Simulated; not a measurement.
# EuGa5Ir, PBE: a self-consistent calculation at fixed positions

Program: an electronic-structure code (development build), plane waves with its own PAW datasets. The cell is a known structure type with other elements put in, then strained and with its atoms displaced. It was generated, and needn't be a real material.

## Input

Lengths are in Å, energies in eV and positions fractional. Keys for the starting density, mixing and convergence are left out.

```yaml
crystal:
  lattice:
    - [4.4927, 0.022108, 0.044219]
    - [0.022108, 4.472358, 0.029806]
    - [0.069089, 0.046569, 6.857395]
  atoms:
    - { symbol: Eu, position: [0.000667, 0.983602, 0.003693] }
    - { symbol: Ga, position: [0.970181, 0.520495, 0.280439] }
    - { symbol: Ga, position: [0.504833, 0.034469, 0.281269] }
    - { symbol: Ga, position: [0.047472, 0.489131, 0.696648] }
    - { symbol: Ga, position: [0.472085, 0.990752, 0.705706] }
    - { symbol: Ga, position: [0.424039, 0.436441, 0.03057] }
    - { symbol: Ir, position: [0.947457, 0.951082, 0.52327] }
kpoints:
  mp_grid: { grid: [4, 4, 3], shift: [0.5, 0.5, 0.5] }
magnetization:
  spin_polarized: false
scf:
  occupations: { method: fermi_dirac }
  lower_state_search: "off"
hamiltonian:
  pseudopotentials: { kind: paw }
  xc: pbe
basis:
  ecutwfc: 420
```

## Result

- Free energy: -39613.1447 eV per cell, -5659.0207 eV per atom (its zero depends on the PAW datasets)
- Energy extrapolated to zero smearing: -39612.7589 eV per cell
- Valence electrons: 99
- k-points at the start of the run: 24
- Spin: not polarised

Electrons near each atom are the smooth valence density's integral over a sphere (radii in Å: Eu 1.40, Ga 1.40, Ir 1.40). The spheres may overlap, only waves up to 11 Å⁻¹ are summed, and the values aren't ionic charges.

| Atom | Electrons |
|---|---|
| Eu 1 | 14.94 |
| Ga 2 | 12.04 |
| Ga 3 | 12.03 |
| Ga 4 | 12.05 |
| Ga 5 | 12.06 |
| Ga 6 | 12.07 |
| Ir 7 | 16.03 |

Long-wave Fourier components of the smooth valence density, as its integral over the cell times exp(-iG·r), in electrons:

| h k l | d, Å | Re | Im |
|---|---|---|---|
| 0 0 1 | 6.856 | -0.26 | -1.08 |
| 1 0 0 | 4.492 | 15.3 | -3.42 |
| 0 1 0 | 4.472 | 15.3 | 0.13 |
| 1 0 1 | 3.792 | -3.82 | -4.72 |
| 0 1 1 | 3.769 | -10.6 | -2.56 |
| 1 0 -1 | 3.724 | -14.1 | -10.3 |
| 0 1 -1 | 3.723 | -6.51 | -9.59 |
| 0 0 2 | 3.428 | -3.28 | -11.2 |
| 1 1 0 | 3.185 | -12.2 | 16.1 |
| 1 -1 0 | 3.154 | -6.27 | -2.52 |
| 1 1 1 | 2.914 | 18.0 | 2.01 |
| 1 -1 1 | 2.870 | 10.5 | -0.41 |
| 1 1 -1 | 2.863 | 13.4 | 1.05 |
| 1 -1 -1 | 2.860 | 22.9 | -0.47 |

This state isn't known to be the ground state.
